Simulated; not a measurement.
# H3TmEu, PBE +U: a self-consistent calculation at fixed positions

Program: an electronic-structure code (development build), plane waves with its own PAW datasets. The cell is a known structure type with other elements put in, at an estimated volume. It was generated, and needn't be a real material.

## Input

Lengths are in Å, energies in eV and positions fractional. Keys for the starting density, mixing and convergence are left out.

```yaml
crystal:
  lattice:
    - [4.08416033, 0.0, 0.0]
    - [0.0, 4.08416033, 0.0]
    - [0.0, 0.0, 4.08416033]
  atoms:
    - { symbol: H, position: [0.5, 0.0, 0.0], spin: 0.0 }
    - { symbol: H, position: [0.0, 0.5, 0.0], spin: 0.0 }
    - { symbol: H, position: [0.0, 0.0, 0.5], spin: 0.0 }
    - { symbol: Tm, position: [0.0, 0.0, 0.0], spin: 2.0 }
    - { symbol: Eu, position: [0.5, 0.5, 0.5], spin: 7.0 }
kpoints:
  mp_grid: { grid: [5, 5, 5], shift: [0.5, 0.5, 0.5] }
magnetization:
  spin_polarized: true
scf:
  occupations: { method: fermi_dirac, width: 0.0413 }
hamiltonian:
  pseudopotentials: { kind: paw }
  xc: pbe
  hubbard:
    projectors: all-electron-ortho-atomic
    sites:
      - { species: Eu, l: f, u_eff: 3.95 }
      - { species: Tm, l: f, u_eff: 2.47 }
basis:
  ecutwfc: 420
```

## Result

- Free energy: -21726.6397 eV per cell, -4345.3279 eV per atom (its zero depends on the PAW datasets)
- Energy extrapolated to zero smearing: -21726.6355 eV per cell
- Valence electrons: 43
- k-points at the start of the run: 63 (the crystal's symmetry wasn't imposed)
- Spin: collinear
- Total spin moment of the cell: about 8.3 μB

Electrons near each atom are the smooth valence density's integral over a sphere (radii in Å: H 0.66, Tm 1.40, Eu 1.40). The spheres may overlap, only waves up to 11 Å⁻¹ are summed, and the values aren't ionic charges. The spin moments are the program's own, from other spheres that don't overlap.

| Atom | Electrons | Spin moment, μB |
|---|---|---|
| H 1 | 0.69 | -0.01 |
| H 2 | 0.69 | -0.01 |
| H 3 | 0.69 | -0.01 |
| Tm 4 | 21.18 | 1.10 |
| Eu 5 | 14.83 | 6.88 |

Long-wave Fourier components of the smooth valence density, as its integral over the cell times exp(-iG·r), in electrons:

| h k l | d, Å | Re | Im |
|---|---|---|---|
| 0 0 1 | 4.084 | 7.06 | 0.00 |
| 0 1 0 | 4.084 | 7.06 | 0.00 |
| 1 0 0 | 4.084 | 7.06 | 0.00 |
| 0 1 1 | 2.888 | 24.2 | 0.00 |
| 0 1 -1 | 2.888 | 24.2 | 0.00 |
| 1 0 1 | 2.888 | 24.2 | 0.00 |
| 1 0 -1 | 2.888 | 24.2 | 0.00 |
| 1 1 0 | 2.888 | 24.2 | 0.00 |
| 1 -1 0 | 2.888 | 24.2 | 0.00 |
| 1 1 1 | 2.358 | 4.00 | 0.00 |
| 1 1 -1 | 2.358 | 4.00 | 0.00 |
| 1 -1 1 | 2.358 | 4.00 | 0.00 |
| 1 -1 -1 | 2.358 | 4.00 | 0.00 |
| 0 0 2 | 2.042 | 19.8 | 0.00 |

This state isn't known to be the ground state. An open f shell has many self-consistent states, and a run often ends in a higher one.
